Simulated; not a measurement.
# Sn2H7B, a composed functional: a self-consistent calculation at fixed positions

Program: an electronic-structure code (development build), plane waves with its own PAW datasets. The cell is a crystal's, with a point defect. It was generated, and needn't be a real material.

## Input

Lengths are in Å, energies in eV and positions fractional. Keys for the starting density, mixing and convergence are left out.

```yaml
crystal:
  lattice:
    - [0.143833, 4.536886, 0.022801]
    - [4.426509, -2.128098, -0.165389]
    - [0.18167, 2.225302, -7.690512]
  atoms:
    - { symbol: Sn, position: [0.946019, 0.758447, 0.736055] }
    - { symbol: Sn, position: [0.074601, 0.248369, 0.237624] }
    - { symbol: H, position: [0.965797, 0.461808, 0.800226] }
    - { symbol: H, position: [0.33998, 0.057581, 0.699605] }
    - { symbol: B, position: [0.041664, 0.559993, 0.199968] }
    - { symbol: H, position: [0.692288, 0.9431, 0.296013] }
    - { symbol: H, position: [0.744405, 0.647191, 0.58469] }
    - { symbol: H, position: [0.657021, 0.851361, 0.928143] }
    - { symbol: H, position: [0.268959, 0.349366, 0.42084] }
    - { symbol: H, position: [0.317927, 0.130274, 0.087324] }
kpoints:
  mp_grid: { grid: [5, 4, 3], shift: [0.5, 0.0, 0.5] }
magnetization:
  spin_polarized: false
scf:
  occupations: { method: fermi_dirac }
  lower_state_search: "off"
hamiltonian:
  pseudopotentials: { kind: paw }
  xc: { exchange: r2scan, correlation: pbesol }
total_charge: -2
basis:
  ecutwfc: 500
```

## Result

- Free energy: -12346.9721 eV per cell, -1234.6972 eV per atom (its zero depends on the PAW datasets)
- Energy extrapolated to zero smearing: -12346.9107 eV per cell
- Valence electrons: 40
- k-points at the start of the run: 31
- Spin: not polarised

Electrons near each atom are the smooth valence density's integral over a sphere (radii in Å: Sn 1.40, H 0.66, B 1.15). The spheres may overlap, only waves up to 11 Å⁻¹ are summed, and the values aren't ionic charges.

| Atom | Electrons |
|---|---|
| Sn 1 | 12.69 |
| Sn 2 | 13.23 |
| H 3 | 0.73 |
| H 4 | 0.66 |
| B 5 | 3.28 |
| H 6 | 0.67 |
| H 7 | 0.70 |
| H 8 | 0.61 |
| H 9 | 0.65 |
| H 10 | 0.71 |

Long-wave Fourier components of the smooth valence density, as its integral over the cell times exp(-iG·r), in electrons:

| h k l | d, Å | Re | Im |
|---|---|---|---|
| 0 0 1 | 7.693 | 0.52 | -2.07 |
| 0 1 0 | 4.489 | -0.70 | 0.69 |
| 1 0 1 | 4.019 | -8.15 | -1.52 |
| 1 0 0 | 3.997 | 19.5 | -1.54 |
| 0 1 1 | 3.963 | -19.1 | 0.16 |
| 1 -1 0 | 3.852 | 7.20 | -0.68 |
| 0 0 2 | 3.847 | -21.0 | -4.03 |
| 0 1 -1 | 3.797 | 19.4 | -2.60 |
| 1 -1 1 | 3.792 | 16.8 | 1.62 |
| 1 0 2 | 3.243 | -18.5 | -2.03 |
| 1 0 -1 | 3.210 | 7.67 | -0.15 |
| 1 -1 -1 | 3.178 | -17.7 | 1.30 |
| 1 -1 2 | 3.078 | -7.01 | -0.25 |
| 0 1 2 | 2.994 | 0.35 | -0.11 |

This state isn't known to be the ground state.
